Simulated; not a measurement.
# F6NaBiCs2, a composed functional: a self-consistent calculation at fixed positions

Program: an electronic-structure code (development build), plane waves with its own PAW datasets. The cell is strained, with displaced atoms. It was generated, and needn't be a real material.

## Input

Lengths are in Å, energies in eV and positions fractional. Keys for the starting density, mixing and convergence are left out.

```yaml
crystal:
  lattice:
    - [-0.034605, 4.557144, 4.64818]
    - [4.645657, -0.090096, 4.703671]
    - [4.563348, 4.530327, -0.007788]
  atoms:
    - { symbol: F, position: [0.767956, 0.225562, 0.249637] }
    - { symbol: F, position: [0.235758, 0.747065, 0.249435] }
    - { symbol: F, position: [0.24516, 0.756236, 0.758077] }
    - { symbol: F, position: [0.757366, 0.236132, 0.749999] }
    - { symbol: F, position: [0.223692, 0.250904, 0.768346] }
    - { symbol: F, position: [0.765311, 0.770335, 0.225173] }
    - { symbol: Na, position: [0.501693, 0.500186, 0.501502] }
    - { symbol: Bi, position: [0.006161, 0.001781, 0.995082] }
    - { symbol: Cs, position: [0.249218, 0.250458, 0.256998] }
    - { symbol: Cs, position: [0.751026, 0.753812, 0.749895] }
kpoints:
  mp_grid: { grid: [4, 4, 4], shift: [0.5, 0.5, 0.5] }
magnetization:
  spin_polarized: false
scf:
  occupations: { method: methfessel_paxton, width: 0.0188 }
  lower_state_search: "off"
hamiltonian:
  pseudopotentials: { kind: paw }
  xc:
    exchange: { pbe: { weight: 1.0, kappa: 1.277, mu: 0.1077 } }
    correlation: { pbe: { weight: 1.0, beta: 0.0333 } }
basis:
  ecutwfc: 420
```

## Result

- Free energy: -29676.7572 eV per cell, -2967.6757 eV per atom (its zero depends on the PAW datasets)
- Energy extrapolated to zero smearing: -29676.7572 eV per cell
- Valence electrons: 84
- k-points at the start of the run: 32
- Spin: not polarised

Electrons near each atom are the smooth valence density's integral over a sphere (radii in Å: F 0.96, Na 1.40, Bi 1.40, Cs 1.40). The spheres may overlap, only waves up to 11 Å⁻¹ are summed, and the values aren't ionic charges.

| Atom | Electrons |
|---|---|
| F 1 | 6.68 |
| F 2 | 6.68 |
| F 3 | 6.68 |
| F 4 | 6.68 |
| F 5 | 6.69 |
| F 6 | 6.68 |
| Na 7 | 8.27 |
| Bi 8 | 12.75 |
| Cs 9 | 6.69 |
| Cs 10 | 6.69 |

Long-wave Fourier components of the smooth valence density, as its integral over the cell times exp(-iG·r), in electrons:

| h k l | d, Å | Re | Im |
|---|---|---|---|
| 0 1 0 | 5.434 | 6.46 | -0.08 |
| 1 0 0 | 5.349 | 7.38 | -0.32 |
| 0 0 1 | 5.306 | 5.59 | 0.48 |
| 1 1 1 | 5.294 | 5.66 | -0.01 |
| 1 1 0 | 4.679 | 20.7 | 1.11 |
| 0 1 1 | 4.620 | 20.5 | 0.20 |
| 1 0 1 | 4.587 | 20.4 | -0.43 |
| 1 2 1 | 3.304 | 11.2 | 1.08 |
| 0 1 -1 | 3.298 | 11.2 | 1.10 |
| 1 -1 0 | 3.297 | 11.2 | 2.45 |
| 1 0 -1 | 3.272 | 11.3 | -0.19 |
| 2 1 1 | 3.254 | 11.1 | -2.92 |
| 1 1 2 | 3.215 | 10.6 | -0.92 |
| 1 2 0 | 2.838 | -0.62 | -0.01 |

This state isn't known to be the ground state.
